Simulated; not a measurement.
# O6B2Ti2, BLYP: a self-consistent calculation at fixed positions

Program: an electronic-structure code (development build), plane waves with its own PAW datasets. The cell is a crystal's, with a point defect. It was generated, and needn't be a real material.

## Input

Lengths are in Å, energies in eV and positions fractional. Keys for the starting density, mixing and convergence are left out.

```yaml
crystal:
  lattice:
    - [2.334487, 4.039669, 0.0098]
    - [-2.352945, 4.050325, 0.113709]
    - [-0.10467, -2.62061, 5.029551]
  atoms:
    - { symbol: O, position: [0.963715, 0.239552, 0.739705] }
    - { symbol: O, position: [0.54412, 0.945442, 0.751615] }
    - { symbol: O, position: [0.247816, 0.55218, 0.745265] }
    - { symbol: O, position: [0.05213, 0.752634, 0.256441] }
    - { symbol: O, position: [0.453097, 0.037786, 0.250337] }
    - { symbol: B, position: [0.746943, 0.47039, 0.246053] }
    - { symbol: Ti, position: [0.999965, 0.009997, 0.996872] }
    - { symbol: Ti, position: [0.502767, 0.513054, 0.512807] }
    - { symbol: B, position: [0.258012, 0.263748, 0.750665] }
    - { symbol: O, position: [0.758037, 0.7451, 0.256983] }
kpoints:
  mp_grid: { grid: [5, 5, 4], shift: [0.0, 0.0, 0.0] }
magnetization:
  spin_polarized: false
scf:
  occupations: { method: fermi_dirac }
  lower_state_search: "off"
hamiltonian:
  pseudopotentials: { kind: paw }
  xc: blyp
basis:
  ecutwfc: 420
```

## Result

- Free energy: -8738.6349 eV per cell, -873.8635 eV per atom (its zero depends on the PAW datasets)
- Energy extrapolated to zero smearing: -8738.5556 eV per cell
- Valence electrons: 66
- k-points at the start of the run: 51
- Spin: not polarised

Electrons near each atom are the smooth valence density's integral over a sphere (radii in Å: O 0.95, B 1.15, Ti 1.40). The spheres may overlap, only waves up to 11 Å⁻¹ are summed, and the values aren't ionic charges.

| Atom | Electrons |
|---|---|
| O 1 | 5.92 |
| O 2 | 5.88 |
| O 3 | 5.96 |
| O 4 | 5.85 |
| O 5 | 5.81 |
| B 6 | 4.12 |
| Ti 7 | 11.27 |
| Ti 8 | 11.35 |
| B 9 | 5.16 |
| O 10 | 6.22 |

Long-wave Fourier components of the smooth valence density, as its integral over the cell times exp(-iG·r), in electrons:

| h k l | d, Å | Re | Im |
|---|---|---|---|
| 0 0 1 | 5.065 | -0.82 | 1.02 |
| 0 1 0 | 3.975 | 2.98 | 4.88 |
| 1 0 0 | 3.889 | 0.21 | -0.38 |
| 1 1 -1 | 3.879 | -2.69 | -4.44 |
| 1 1 0 | 3.615 | 5.61 | 1.01 |
| 1 0 -1 | 3.606 | 8.44 | 0.45 |
| 0 1 -1 | 3.504 | 5.40 | 1.76 |
| 0 1 1 | 2.850 | 23.3 | -4.15 |
| 1 0 1 | 2.739 | 18.7 | -0.60 |
| 1 1 -2 | 2.728 | 22.8 | -2.02 |
| 0 0 2 | 2.533 | -12.8 | -0.84 |
| 1 1 1 | 2.465 | 2.43 | 4.07 |
| 1 0 -2 | 2.457 | 0.24 | -0.09 |
| 0 1 -2 | 2.373 | -1.44 | -5.19 |

This state isn't known to be the ground state.
